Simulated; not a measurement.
# BiRbF6, r2SCAN: a self-consistent calculation at fixed positions

Program: an electronic-structure code (development build), plane waves with its own PAW datasets. The cell is disordered. It was generated, and needn't be a real material.

## Input

Lengths are in Å, energies in eV and positions fractional. Keys for the starting density, mixing and convergence are left out.

```yaml
crystal:
  lattice:
    - [5.228624, 1.040194, -0.378857]
    - [0.632693, 4.469779, -0.58796]
    - [0.201175, 0.61421, 5.943814]
  atoms:
    - { symbol: Bi, position: [0.830817, 0.352233, 0.840018] }
    - { symbol: Rb, position: [0.261891, 0.776444, 0.46742] }
    - { symbol: F, position: [0.648062, 0.924547, 0.783275] }
    - { symbol: F, position: [0.288106, 0.373608, 0.859885] }
    - { symbol: F, position: [0.863531, 0.895607, 0.086981] }
    - { symbol: F, position: [0.501738, 0.293194, 0.111762] }
    - { symbol: F, position: [0.505217, 0.805148, 0.030746] }
    - { symbol: F, position: [0.658456, 0.127624, 0.381966] }
kpoints:
  mp_grid: { grid: [4, 4, 3], shift: [0.0, 0.0, 0.5] }
magnetization:
  spin_polarized: false
scf:
  occupations: { method: fermi_dirac, width: 0.0298 }
  lower_state_search: "off"
hamiltonian:
  pseudopotentials: { kind: paw }
  xc: r2scan
basis:
  ecutwfc: 500
```

## Result

- Free energy: -20539.0167 eV per cell, -2567.3771 eV per atom (its zero depends on the PAW datasets)
- Energy extrapolated to zero smearing: -20539.0137 eV per cell
- Valence electrons: 66
- k-points at the start of the run: 26
- Spin: not polarised

Electrons near each atom are the smooth valence density's integral over a sphere (radii in Å: Bi 1.40, Rb 1.40, F 0.96). The spheres may overlap, only waves up to 11 Å⁻¹ are summed, and the values aren't ionic charges.

| Atom | Electrons |
|---|---|
| Bi 1 | 12.26 |
| Rb 2 | 7.44 |
| F 3 | 6.64 |
| F 4 | 6.61 |
| F 5 | 6.65 |
| F 6 | 6.51 |
| F 7 | 6.59 |
| F 8 | 6.53 |

Long-wave Fourier components of the smooth valence density, as its integral over the cell times exp(-iG·r), in electrons:

| h k l | d, Å | Re | Im |
|---|---|---|---|
| 0 0 1 | 5.977 | 17.6 | 6.80 |
| 1 0 0 | 5.033 | -12.6 | 12.8 |
| 0 1 0 | 4.287 | 5.93 | -4.54 |
| 1 1 0 | 3.992 | 1.90 | 10.0 |
| 1 0 -1 | 3.870 | -0.86 | 2.82 |
| 1 0 1 | 3.830 | -5.71 | 11.8 |
| 0 1 -1 | 3.514 | -7.71 | 4.06 |
| 0 1 1 | 3.454 | 0.69 | -10.4 |
| 1 1 -1 | 3.359 | -16.6 | 7.36 |
| 1 1 1 | 3.282 | 2.24 | -6.81 |
| 0 0 2 | 2.989 | 3.35 | 9.35 |
| 1 -1 0 | 2.828 | -7.62 | 8.65 |
| 2 1 0 | 2.582 | 3.61 | -5.25 |
| 1 0 -2 | 2.582 | -1.39 | -7.65 |

This state isn't known to be the ground state.
